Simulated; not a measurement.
# Pb2Ti2O6, r2SCAN: a self-consistent calculation at fixed positions

Program: an electronic-structure code (development build), plane waves with its own PAW datasets. The cell matches entry 2107523 of the Crystallography Open Database, at 1.044 times its volume per atom.

## Input

Lengths are in Å, energies in eV and positions fractional. Keys for the starting density, mixing and convergence are left out.

```yaml
crystal:
  lattice:
    - [3.96855371, 0.0, 0.0]
    - [0.0, 7.93710742, 0.0]
    - [0.0, 0.0, 4.1842437]
  atoms:
    - { symbol: Pb, position: [0.0, 0.0, 0.0] }
    - { symbol: Pb, position: [0.0, 0.5, 0.0] }
    - { symbol: Ti, position: [0.5, 0.25, 0.5347] }
    - { symbol: Ti, position: [0.5, 0.75, 0.5347] }
    - { symbol: O, position: [0.5, 0.25, 0.102] }
    - { symbol: O, position: [0.5, 0.75, 0.102] }
    - { symbol: O, position: [0.5, 0.0, 0.605] }
    - { symbol: O, position: [0.5, 0.5, 0.605] }
    - { symbol: O, position: [0.0, 0.25, 0.605] }
    - { symbol: O, position: [0.0, 0.75, 0.605] }
kpoints:
  mp_grid: { grid: [5, 3, 4], shift: [0.0, 0.0, 0.5] }
magnetization:
  spin_polarized: true
scf:
  occupations: { method: gaussian, width: 0.1011 }
hamiltonian:
  pseudopotentials: { kind: paw }
  xc: r2scan
basis:
  ecutwfc: 500
```

## Result

- Free energy: -32271.6182 eV per cell, -3227.1618 eV per atom (its zero depends on the PAW datasets)
- Energy extrapolated to zero smearing: -32271.6182 eV per cell
- Valence electrons: 88
- k-points at the start of the run: 12
- Spin: collinear, with every site's spin moment under 0.01 μB

Electrons near each atom are the smooth valence density's integral over a sphere (radii in Å: Pb 1.40, Ti 1.40, O 0.95). The spheres may overlap, only waves up to 11 Å⁻¹ are summed, and the values aren't ionic charges.

| Atom | Electrons |
|---|---|
| Pb 1 | 11.77 |
| Pb 2 | 11.77 |
| Ti 3 | 11.71 |
| Ti 4 | 11.71 |
| O 5 | 5.69 |
| O 6 | 5.69 |
| O 7 | 5.71 |
| O 8 | 5.71 |
| O 9 | 5.71 |
| O 10 | 5.71 |

Long-wave Fourier components of the smooth valence density, as its integral over the cell times exp(-iG·r), in electrons:

| h k l | d, Å | Re | Im |
|---|---|---|---|
| 0 0 1 | 4.184 | -6.00 | 10.3 |
| 0 2 0 | 3.969 | -8.65 | 0.00 |
| 1 0 0 | 3.969 | -8.65 | 0.00 |
| 0 2 1 | 2.879 | 20.7 | 2.27 |
| 0 2 -1 | 2.879 | 20.7 | -2.27 |
| 1 0 1 | 2.879 | 20.7 | 2.27 |
| 1 0 -1 | 2.879 | 20.7 | -2.27 |
| 1 2 0 | 2.806 | 18.7 | 0.00 |
| 1 -2 0 | 2.806 | 18.7 | 0.00 |
| 1 2 1 | 2.331 | 17.4 | -11.0 |
| 1 2 -1 | 2.331 | 17.4 | 11.0 |
| 1 -2 1 | 2.331 | 17.4 | -11.0 |
| 1 -2 -1 | 2.331 | 17.4 | 11.0 |
| 0 0 2 | 2.092 | 23.4 | -23.1 |

This state isn't known to be the ground state.
